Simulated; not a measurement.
# K2Au2S2LuIn3, r2SCAN: a self-consistent calculation at fixed positions

Program: an electronic-structure code (development build), plane waves with its own PAW datasets. The cell is a stack of two films. It was generated, and needn't be a real material.

## Input

Lengths are in Å, energies in eV and positions fractional. Keys for the starting density, mixing and convergence are left out.

```yaml
crystal:
  lattice:
    - [4.948131, 0.022641, -0.070266]
    - [-0.521351, 4.891402, -0.019431]
    - [-0.175517, -0.068648, 12.428887]
  atoms:
    - { symbol: K, position: [0.487863, 0.234448, 0.064171] }
    - { symbol: K, position: [0.741487, 0.973471, 0.336463] }
    - { symbol: Au, position: [0.132041, 0.624026, 0.198573] }
    - { symbol: Au, position: [0.078719, 0.596159, 0.45461] }
    - { symbol: S, position: [0.912883, 0.839945, 0.066411] }
    - { symbol: S, position: [0.329001, 0.412105, 0.328782] }
    - { symbol: Lu, position: [0.623639, 0.209276, 0.665194] }
    - { symbol: In, position: [0.123138, 0.698592, 0.668824] }
    - { symbol: In, position: [0.619838, 0.684629, 0.867714] }
    - { symbol: In, position: [0.134868, 0.201184, 0.862845] }
kpoints:
  mp_grid: { grid: [4, 4, 2], shift: [0.0, 0.0, 0.5] }
magnetization:
  spin_polarized: false
scf:
  occupations: { method: fermi_dirac }
  lower_state_search: "off"
hamiltonian:
  pseudopotentials: { kind: paw }
  xc: r2scan
basis:
  ecutwfc: 500
```

## Result

- Free energy: -62805.6123 eV per cell, -6280.5612 eV per atom (its zero depends on the PAW datasets)
- Energy extrapolated to zero smearing: -62805.5464 eV per cell
- Valence electrons: 132
- k-points at the start of the run: 16
- Spin: not polarised

Electrons near each atom are the smooth valence density's integral over a sphere (radii in Å: K 1.40, Au 1.40, S 1.32, Lu 1.40, In 1.40). The spheres may overlap, only waves up to 11 Å⁻¹ are summed, and the values aren't ionic charges.

| Atom | Electrons |
|---|---|
| K 1 | 7.88 |
| K 2 | 7.86 |
| Au 3 | 18.11 |
| Au 4 | 17.92 |
| S 5 | 5.36 |
| S 6 | 5.62 |
| Lu 7 | 22.57 |
| In 8 | 11.42 |
| In 9 | 11.31 |
| In 10 | 11.33 |

Long-wave Fourier components of the smooth valence density, as its integral over the cell times exp(-iG·r), in electrons:

| h k l | d, Å | Re | Im |
|---|---|---|---|
| 0 0 1 | 12.425 | -7.69 | 9.75 |
| 0 0 2 | 6.212 | -16.4 | -6.22 |
| 1 0 0 | 4.921 | 10.7 | -7.49 |
| 0 1 0 | 4.894 | -17.0 | 4.88 |
| 1 0 -1 | 4.622 | 7.24 | 16.3 |
| 0 1 -1 | 4.570 | -11.8 | -13.2 |
| 0 1 1 | 4.536 | 27.6 | 9.24 |
| 1 0 1 | 4.530 | -23.2 | -17.8 |
| 0 0 3 | 4.141 | 5.93 | -1.86 |
| 1 0 -2 | 3.914 | 2.29 | -7.09 |
| 0 1 -2 | 3.865 | 6.16 | 4.69 |
| 0 1 2 | 3.824 | -10.3 | 0.42 |
| 1 0 2 | 3.804 | 7.63 | 6.68 |
| 1 -1 0 | 3.661 | -28.2 | -7.31 |

This state isn't known to be the ground state.
